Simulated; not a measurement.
# SbNCa3, r2SCAN with spin-orbit coupling: a self-consistent calculation at fixed positions

Program: an electronic-structure code (development build), plane waves with its own PAW datasets. The cell is strained, with displaced atoms. It was generated, and needn't be a real material.

## Input

Lengths are in Å, energies in eV and positions fractional. Keys for the starting density, mixing and convergence are left out.

```yaml
crystal:
  lattice:
    - [4.763317, -0.040842, 0.043569]
    - [-0.040842, 4.851553, -0.046257]
    - [0.043569, -0.046257, 4.970742]
  atoms:
    - { symbol: Sb, position: [0.498745, 0.49462, 0.496867] }
    - { symbol: "N", position: [0.002405, 0.01149, 0.004498] }
    - { symbol: Ca, position: [0.000141, 0.498571, 0.493601] }
    - { symbol: Ca, position: [0.49687, 0.990212, 0.494701] }
    - { symbol: Ca, position: [0.50287, 0.494725, 0.009315] }
kpoints:
  mp_grid: { grid: [4, 4, 4], shift: [0.5, 0.5, 0.0] }
magnetization:
  noncollinear: true
  spin_orbit: true
scf:
  occupations: { method: fermi_dirac, width: 0.109 }
hamiltonian:
  pseudopotentials: { kind: paw_fr }
  xc: r2scan
basis:
  ecutwfc: 500
```

## Result

- Free energy: -12328.1213 eV per cell, -2465.6243 eV per atom (its zero depends on the PAW datasets)
- Energy extrapolated to zero smearing: -12328.1159 eV per cell
- Valence electrons: 50
- k-points at the start of the run: 32
- Spin: spinor wavefunctions, with every site's spin moment under 0.01 μB

Electrons near each atom are the smooth valence density's integral over a sphere (radii in Å: Sb 1.40, N 1.02, Ca 1.40). The spheres may overlap, only waves up to 11 Å⁻¹ are summed, and the values aren't ionic charges.

| Atom | Electrons |
|---|---|
| Sb 1 | 14.29 |
| N 2 | 4.30 |
| Ca 3 | 8.99 |
| Ca 4 | 8.91 |
| Ca 5 | 8.81 |

Long-wave Fourier components of the smooth valence density, as the integral over the cell of the density times exp(-iG·r), in electrons:

| h k l | d, Å | Re | Im |
|---|---|---|---|
| 0 0 1 | 4.970 | -15.4 | -1.40 |
| 0 1 0 | 4.850 | -15.3 | -0.59 |
| 1 0 0 | 4.762 | -15.1 | -0.18 |
| 0 1 -1 | 3.504 | 7.97 | -0.99 |
| 1 0 1 | 3.469 | 7.88 | 0.68 |
| 0 1 1 | 3.439 | 7.81 | 0.03 |
| 1 -1 0 | 3.427 | 7.77 | -0.03 |
| 1 0 -1 | 3.408 | 7.77 | -0.16 |
| 1 1 0 | 3.370 | 7.66 | -0.37 |
| 1 -1 1 | 2.856 | 10.8 | -0.34 |
| 1 1 -1 | 2.790 | 10.6 | 0.12 |
| 1 1 1 | 2.789 | 10.5 | -0.24 |
| 1 -1 -1 | 2.788 | 10.6 | 0.03 |
| 0 0 2 | 2.485 | 24.3 | 0.35 |

This state isn't known to be the ground state.
